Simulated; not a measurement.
# Pd2GeSe4, r2SCAN: a self-consistent calculation at fixed positions

Program: an electronic-structure code (development build), plane waves with its own PAW datasets. The cell is a known structure type with other elements put in, then strained and with its atoms displaced. It was generated, and needn't be a real material.

## Input

Lengths are in Å, energies in eV and positions fractional. Keys for the starting density, mixing and convergence are left out.

```yaml
crystal:
  lattice:
    - [-0.048311, 5.430571, -0.005022]
    - [5.391241, -0.048311, 0.140799]
    - [2.531897, 2.696109, -5.439752]
  atoms:
    - { symbol: Pd, position: [0.246017, 0.744941, 0.498958] }
    - { symbol: Ge, position: [0.757726, 0.255791, 0.490207] }
    - { symbol: Se, position: [0.87981, 0.306873, 0.760554] }
    - { symbol: Se, position: [0.681331, 0.633243, 0.228777] }
    - { symbol: Se, position: [0.348592, 0.942498, 0.759952] }
    - { symbol: Se, position: [0.072723, 0.121942, 0.247004] }
    - { symbol: Pd, position: [0.500761, 0.495572, 0.010076] }
kpoints:
  mp_grid: { grid: [4, 4, 3], shift: [0.0, 0.5, 0.0] }
magnetization:
  spin_polarized: false
scf:
  occupations: { method: fermi_dirac }
  lower_state_search: "off"
hamiltonian:
  pseudopotentials: { kind: paw }
  xc: r2scan
basis:
  ecutwfc: 500
```

## Result

- Free energy: -40187.0508 eV per cell, -5741.0073 eV per atom (its zero depends on the PAW datasets)
- Energy extrapolated to zero smearing: -40186.9614 eV per cell
- Valence electrons: 114
- k-points at the start of the run: 24
- Spin: not polarised

Electrons near each atom are the smooth valence density's integral over a sphere (radii in Å: Pd 1.40, Ge 1.40, Se 1.40). The spheres may overlap, only waves up to 11 Å⁻¹ are summed, and the values aren't ionic charges.

| Atom | Electrons |
|---|---|
| Pd 1 | 17.19 |
| Ge 2 | 13.57 |
| Se 3 | 15.11 |
| Se 4 | 15.14 |
| Se 5 | 15.00 |
| Se 6 | 15.19 |
| Pd 7 | 17.25 |

Long-wave Fourier components of the smooth valence density, as its integral over the cell times exp(-iG·r), in electrons:

| h k l | d, Å | Re | Im |
|---|---|---|---|
| 0 0 1 | 5.502 | -8.26 | -1.76 |
| 0 1 0 | 4.938 | -7.31 | -4.38 |
| 1 0 1 | 4.872 | -7.72 | 1.22 |
| 1 0 0 | 4.867 | -5.59 | 1.34 |
| 0 1 1 | 4.742 | -6.78 | 4.98 |
| 1 -1 0 | 3.858 | -8.57 | -1.54 |
| 1 1 1 | 3.790 | -10.7 | -2.15 |
| 1 -1 1 | 3.216 | 36.2 | -42.2 |
| 1 1 0 | 3.174 | 35.0 | -42.0 |
| 0 1 -1 | 3.107 | -17.9 | -8.64 |
| 1 -1 -1 | 3.104 | 32.6 | 39.3 |
| 1 1 2 | 3.071 | 31.9 | 41.9 |
| 1 0 2 | 3.041 | -16.3 | -2.82 |
| 1 0 -1 | 3.038 | -19.7 | 6.34 |

This state isn't known to be the ground state.
